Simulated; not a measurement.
# Ba2V2Sb2F2, PBE +U: a self-consistent calculation at fixed positions

Program: an electronic-structure code (development build), plane waves with its own PAW datasets. The cell is a known structure type with other elements put in, at an estimated volume. It was generated, and needn't be a real material.

## Input

Lengths are in Å, energies in eV and positions fractional. Keys for the starting density, mixing and convergence are left out.

```yaml
crystal:
  lattice:
    - [4.475336, 0.0, 0.0]
    - [0.0, 4.475336, 0.0]
    - [0.0, 0.0, 9.51908]
  atoms:
    - { symbol: Ba, position: [0.25, 0.25, 0.35865] }
    - { symbol: Ba, position: [0.75, 0.75, 0.64135] }
    - { symbol: V, position: [0.25, 0.75, 0.0], spin: 2, spin_axis: [0.0, 0.0, 1.0] }
    - { symbol: V, position: [0.75, 0.25, 0.0], spin: -2, spin_axis: [0.0, 0.0, 1.0] }
    - { symbol: Sb, position: [0.25, 0.25, 0.81486] }
    - { symbol: Sb, position: [0.75, 0.75, 0.18514] }
    - { symbol: F, position: [0.25, 0.75, 0.5] }
    - { symbol: F, position: [0.75, 0.25, 0.5] }
kpoints:
  mp_grid: { grid: [4, 4, 2], shift: [0.5, 0.5, 0.0] }
magnetization:
  noncollinear: true
  spin_orbit: false
scf:
  occupations: { method: cold, width: 0.0297 }
hamiltonian:
  pseudopotentials: { kind: paw }
  xc: pbe
  hubbard:
    sites: [{ species: V, l: d, u_eff: 1.12 }]
    projectors: all-electron-ortho-atomic
basis:
  ecutwfc: 420
```

## Result

- Free energy: -32315.4196 eV per cell, -4039.4275 eV per atom (its zero depends on the PAW datasets)
- Energy extrapolated to zero smearing: -32315.4199 eV per cell
- Valence electrons: 90
- k-points at the start of the run: 32 (the crystal's symmetry wasn't imposed)
- Spin: spinor wavefunctions
- Total spin moment of the cell: about (0.0, -6.0, -0.3) μB

Electrons near each atom are the smooth valence density's integral over a sphere (radii in Å: Ba 1.40, V 1.40, Sb 1.40, F 0.96). The spheres may overlap, only waves up to 11 Å⁻¹ are summed, and the values aren't ionic charges. The spin moments are the program's own, under a smooth weight round each atom that overlaps its neighbours', so an atom can show some of a neighbour's spin and they needn't add up to the total.

| Atom | Electrons | Spin moment (x, y, z), μB |
|---|---|---|
| Ba 1 | 7.39 | 0.00, 0.00, 0.00 |
| Ba 2 | 7.39 | 0.00, 0.00, 0.00 |
| V 3 | 11.85 | 0.00, -2.43, -0.15 |
| V 4 | 11.85 | 0.00, -2.43, -0.15 |
| Sb 5 | 13.27 | 0.00, 0.09, 0.00 |
| Sb 6 | 13.27 | 0.00, 0.09, 0.00 |
| F 7 | 6.71 | 0.00, 0.00, 0.00 |
| F 8 | 6.71 | 0.00, 0.00, 0.00 |

Eigenvalues of the Hubbard occupation matrices (spin and orbital together):

- V 3 3d: 0.04 0.04 0.07 0.08 0.09 0.50 0.63 0.66 0.84 0.88
- V 4 3d: 0.04 0.04 0.07 0.08 0.09 0.50 0.63 0.66 0.84 0.88

Long-wave Fourier components of the smooth valence density, as its integral over the cell times exp(-iG·r), in electrons:

| h k l | d, Å | Re | Im |
|---|---|---|---|
| 0 0 1 | 9.519 | 11.1 | 0.00 |
| 0 0 2 | 4.760 | 15.2 | 0.00 |
| 0 1 1 | 4.050 | 12.0 | 0.00 |
| 0 1 -1 | 4.050 | -12.0 | 0.00 |
| 1 0 1 | 4.050 | 12.0 | 0.00 |
| 1 0 -1 | 4.050 | -12.0 | 0.00 |
| 0 1 2 | 3.260 | 21.6 | 0.00 |
| 0 1 -2 | 3.260 | -21.6 | 0.00 |
| 1 0 2 | 3.260 | 21.6 | 0.00 |
| 1 0 -2 | 3.260 | -21.6 | 0.00 |
| 0 0 3 | 3.173 | -4.81 | 0.00 |
| 1 1 0 | 3.164 | 2.44 | 0.00 |
| 1 -1 0 | 3.164 | -2.46 | 0.00 |
| 1 1 1 | 3.003 | 2.89 | 0.00 |

This state isn't known to be the ground state.
